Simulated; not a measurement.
# Lu2Cl2O4H4, r2SCAN: a self-consistent calculation at fixed positions

Program: an electronic-structure code (development build), plane waves with its own PAW datasets. The cell matches entry 4315699 of the Crystallography Open Database, at 0.997 times its volume per atom.

## Input

Lengths are in Å, energies in eV and positions fractional. Keys for the starting density, mixing and convergence are left out.

```yaml
crystal:
  lattice:
    - [6.178154, 0.0, 0.0]
    - [0.0, 3.510035, 0.0]
    - [-1.684783, 0.0, 6.324767]
  atoms:
    - { symbol: Lu, position: [0.27931, 0.25, 0.10637] }
    - { symbol: Lu, position: [0.72069, 0.75, 0.89363] }
    - { symbol: Cl, position: [0.2271, 0.75, 0.4222] }
    - { symbol: Cl, position: [0.7729, 0.25, 0.5778] }
    - { symbol: O, position: [0.1052, 0.75, 0.906] }
    - { symbol: O, position: [0.8948, 0.25, 0.094] }
    - { symbol: H, position: [0.131, 0.75, 0.7645] }
    - { symbol: H, position: [0.869, 0.25, 0.2355] }
    - { symbol: O, position: [0.5412, 0.75, 0.1582] }
    - { symbol: O, position: [0.4588, 0.25, 0.8418] }
    - { symbol: H, position: [0.6442, 0.75, 0.2996] }
    - { symbol: H, position: [0.3558, 0.25, 0.7004] }
kpoints:
  mp_grid: { grid: [3, 5, 3], shift: [0.5, 0.0, 0.5] }
magnetization:
  spin_polarized: false
scf:
  occupations: { method: fermi_dirac }
  lower_state_search: "off"
hamiltonian:
  pseudopotentials: { kind: paw }
  xc: r2scan
basis:
  ecutwfc: 500
```

## Result

- Free energy: -34009.2762 eV per cell, -2834.1064 eV per atom (its zero depends on the PAW datasets)
- Energy extrapolated to zero smearing: -34009.2762 eV per cell
- Valence electrons: 92
- k-points at the start of the run: 15
- Spin: not polarised

Electrons near each atom are the smooth valence density's integral over a sphere (radii in Å: Lu 1.40, Cl 1.28, O 0.95, H 0.66). The spheres may overlap, only waves up to 11 Å⁻¹ are summed, and the values aren't ionic charges.

| Atom | Electrons |
|---|---|
| Lu 1 | 22.88 |
| Lu 2 | 22.88 |
| Cl 3 | 6.28 |
| Cl 4 | 6.28 |
| O 5 | 5.93 |
| O 6 | 5.93 |
| H 7 | 1.02 |
| H 8 | 1.02 |
| O 9 | 5.92 |
| O 10 | 5.92 |
| H 11 | 1.02 |
| H 12 | 1.02 |

Long-wave Fourier components of the smooth valence density, as its integral over the cell times exp(-iG·r), in electrons:

| h k l | d, Å | Re | Im |
|---|---|---|---|
| 0 0 1 | 6.325 | 39.8 | 0.00 |
| 1 0 0 | 5.970 | -8.29 | 0.00 |
| 1 0 -1 | 5.037 | 17.0 | 0.00 |
| 1 0 1 | 3.872 | -25.7 | 0.00 |
| 0 0 2 | 3.162 | 10.4 | 0.00 |
| 1 0 -2 | 3.150 | 25.6 | 0.00 |
| 0 1 1 | 3.069 | -15.5 | 0.00 |
| 0 1 -1 | 3.069 | 15.5 | 0.00 |
| 1 1 0 | 3.026 | -23.6 | 0.00 |
| 1 -1 0 | 3.026 | 23.6 | 0.00 |
| 2 0 -1 | 3.016 | -20.9 | 0.00 |
| 2 0 0 | 2.985 | -28.8 | 0.00 |
| 1 1 -1 | 2.880 | -20.0 | 0.00 |
| 1 -1 -1 | 2.880 | 20.0 | 0.00 |

This state isn't known to be the ground state.
